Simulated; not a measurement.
# B6Si, a composed functional: a self-consistent calculation at fixed positions

Program: an electronic-structure code (development build), plane waves with its own PAW datasets. The cell is a known structure type with other elements put in, at an estimated volume, with no exact symmetry. It was generated, and needn't be a real material.

## Input

Lengths are in Å, energies in eV and positions fractional. Keys for the starting density, mixing and convergence are left out.

```yaml
crystal:
  lattice:
    - [4.24221881, 0.07099632, -0.02616793]
    - [0.07099632, 4.31271422, -0.06428948]
    - [-0.02616793, -0.06428948, 4.24486862]
  atoms:
    - { symbol: B, position: [0.214038, 0.459966, 0.484231] }
    - { symbol: B, position: [0.486708, 0.231993, 0.496261] }
    - { symbol: B, position: [0.784122, 0.497242, 0.500472] }
    - { symbol: B, position: [0.525043, 0.786909, 0.513875] }
    - { symbol: B, position: [0.50166, 0.513061, 0.215798] }
    - { symbol: B, position: [0.501413, 0.495746, 0.772861] }
    - { symbol: Si, position: [0.955878, 0.032197, 0.998386] }
kpoints:
  mp_grid: { grid: [4, 4, 4], shift: [0.0, 0.0, 0.0] }
magnetization:
  spin_polarized: false
scf:
  occupations: { method: gaussian, width: 0.0178 }
  lower_state_search: "off"
hamiltonian:
  pseudopotentials: { kind: paw }
  xc: { exchange: slater, correlation: lda }
basis:
  ecutwfc: 420
```

## Result

- Free energy: -1501.9729 eV per cell, -214.5676 eV per atom (its zero depends on the PAW datasets)
- Energy extrapolated to zero smearing: -1501.9729 eV per cell
- Valence electrons: 22
- k-points at the start of the run: 36
- Spin: not polarised

Electrons near each atom are the smooth valence density's integral over a sphere (radii in Å: B 1.15, Si 1.40). The spheres may overlap, only waves up to 11 Å⁻¹ are summed, and the values aren't ionic charges.

| Atom | Electrons |
|---|---|
| B 1 | 3.56 |
| B 2 | 3.75 |
| B 3 | 3.61 |
| B 4 | 3.34 |
| B 5 | 3.47 |
| B 6 | 3.59 |
| Si 7 | 2.39 |

Long-wave Fourier components of the smooth valence density, as its integral over the cell times exp(-iG·r), in electrons:

| h k l | d, Å | Re | Im |
|---|---|---|---|
| 0 1 0 | 4.309 | -5.74 | -0.88 |
| 0 0 1 | 4.243 | -5.68 | -0.02 |
| 1 0 0 | 4.240 | -5.56 | 0.69 |
| 1 1 0 | 3.074 | 2.13 | -0.08 |
| 0 1 -1 | 3.070 | 2.85 | 0.17 |
| 1 0 -1 | 3.017 | 2.73 | 0.28 |
| 1 0 1 | 2.982 | 2.36 | -0.02 |
| 0 1 1 | 2.980 | 2.62 | 0.46 |
| 1 -1 0 | 2.974 | 3.12 | 0.41 |
| 1 1 -1 | 2.525 | 2.02 | -0.04 |
| 1 1 1 | 2.455 | 2.00 | 0.07 |
| 1 -1 1 | 2.450 | 0.96 | 0.23 |
| 1 -1 -1 | 2.421 | 0.70 | 0.18 |
| 0 2 0 | 2.155 | 1.51 | 0.42 |

This state isn't known to be the ground state.
